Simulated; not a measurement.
# Ca12O12, r2SCAN +U: a self-consistent calculation at fixed positions

Program: an electronic-structure code (development build), plane waves with its own PAW datasets. The cell is a crystal's, with a point defect. It was generated, and needn't be a real material.

## Input

Lengths are in Å, energies in eV and positions fractional. Keys for the starting density, mixing and convergence are left out.

```yaml
crystal:
  lattice:
    - [0.0, 4.81021643, 4.81021643]
    - [4.81021643, 0.0, 4.81021643]
    - [7.21532464, 7.21532464, 0.0]
  atoms:
    - { symbol: Ca, position: [0.0, 0.0, 0.0] }
    - { symbol: Ca, position: [0.0, 0.0, 0.333333333] }
    - { symbol: Ca, position: [0.007055074, 0.007055074, 0.661963284] }
    - { symbol: Ca, position: [0.007055074, 0.492944926, 0.004703382] }
    - { symbol: Ca, position: [0.0, 0.5, 0.333333333] }
    - { symbol: Ca, position: [0.007055074, 0.492944926, 0.661963284] }
    - { symbol: Ca, position: [0.492944926, 0.007055074, 0.004703382] }
    - { symbol: Ca, position: [0.5, 0.0, 0.333333333] }
    - { symbol: Ca, position: [0.492944926, 0.007055074, 0.661963284] }
    - { symbol: Ca, position: [0.492944926, 0.492944926, 0.004703382] }
    - { symbol: Ca, position: [0.5, 0.5, 0.333333333] }
    - { symbol: Ca, position: [0.5, 0.5, 0.666666667] }
    - { symbol: O, position: [0.25, 0.25, 0.166666667] }
    - { symbol: O, position: [0.25, 0.25, 0.5] }
    - { symbol: O, position: [0.25, 0.25, 0.833333333] }
    - { symbol: O, position: [0.25, 0.75, 0.166666667] }
    - { symbol: O, position: [0.25, 0.75, 0.5] }
    - { symbol: O, position: [0.25, 0.75, 0.833333333] }
    - { symbol: O, position: [0.75, 0.25, 0.166666667] }
    - { symbol: O, position: [0.75, 0.25, 0.5] }
    - { symbol: O, position: [0.75, 0.25, 0.833333333] }
    - { symbol: O, position: [0.75, 0.75, 0.166666667] }
    - { symbol: O, position: [0.75, 0.75, 0.5] }
    - { symbol: O, position: [0.75, 0.75, 0.833333333], spin: 1.0 }
kpoints:
  mp_grid: { grid: [3, 3, 2], shift: [0.0, 0.0, 0.0] }
magnetization:
  spin_polarized: true
scf:
  occupations: { method: gaussian, width: 0.0905 }
hamiltonian:
  pseudopotentials: { kind: paw }
  xc: r2scan
  hubbard:
    projectors: all-electron-ortho-atomic
    sites: [{ species: O, l: p, u_eff: 6.44 }]
basis:
  ecutwfc: 500
total_charge: 1
```

## Result

- Free energy: -28719.4682 eV per cell, -1196.6445 eV per atom (its zero depends on the PAW datasets)
- Energy extrapolated to zero smearing: -28719.4682 eV per cell
- Valence electrons: 191
- k-points at the start of the run: 8
- Spin: collinear
- Total spin moment of the cell: about 1.0 μB

Electrons near each atom are the smooth valence density's integral over a sphere (radii in Å: Ca 1.40, O 0.95). The spheres may overlap, only waves up to 11 Å⁻¹ are summed, and the values aren't ionic charges. The spin moments are the program's own, from other spheres that don't overlap.

| Atom | Electrons | Spin moment, μB |
|---|---|---|
| Ca 1 | 8.57 | 0.00 |
| Ca 2 | 8.56 | 0.00 |
| Ca 3 | 8.56 | 0.00 |
| Ca 4 | 8.56 | 0.00 |
| Ca 5 | 8.56 | 0.00 |
| Ca 6 | 8.56 | 0.00 |
| Ca 7 | 8.56 | 0.00 |
| Ca 8 | 8.56 | 0.00 |
| Ca 9 | 8.56 | 0.00 |
| Ca 10 | 8.56 | 0.00 |
| Ca 11 | 8.56 | 0.00 |
| Ca 12 | 8.57 | 0.00 |
| O 13 | 5.80 | 0.00 |
| O 14 | 5.80 | 0.00 |
| O 15 | 5.78 | 0.00 |
| O 16 | 5.78 | 0.00 |
| O 17 | 5.78 | 0.00 |
| O 18 | 5.78 | 0.00 |
| O 19 | 5.78 | 0.00 |
| O 20 | 5.78 | 0.00 |
| O 21 | 5.78 | 0.00 |
| O 22 | 5.77 | 0.00 |
| O 23 | 5.77 | 0.00 |
| O 24 | 5.50 | 0.89 |

Long-wave Fourier components of the smooth valence density, as its integral over the cell times exp(-iG·r), in electrons:

| h k l | d, Å | Re | Im |
|---|---|---|---|
| 0 0 1 | 8.332 | -0.82 | -1.43 |
| 1 1 1 | 5.891 | 1.01 | 1.75 |
| 0 1 0 | 5.554 | 0.00 | -2.47 |
| 1 0 0 | 5.554 | 0.00 | -2.47 |
| 0 1 1 | 5.554 | 1.05 | -0.60 |
| 1 0 1 | 5.554 | 1.05 | -0.60 |
| 1 1 0 | 4.810 | 0.41 | 0.00 |
| 1 1 2 | 4.810 | -1.13 | 1.95 |
| 0 0 2 | 4.166 | 1.19 | -2.06 |
| 0 1 -1 | 4.041 | -1.20 | -0.69 |
| 1 0 -1 | 4.041 | -1.20 | -0.69 |
| 0 1 2 | 4.041 | -0.14 | -0.08 |
| 1 0 2 | 4.041 | -0.14 | -0.08 |
| 1 -1 0 | 3.401 | -0.30 | 0.00 |

This state isn't known to be the ground state.
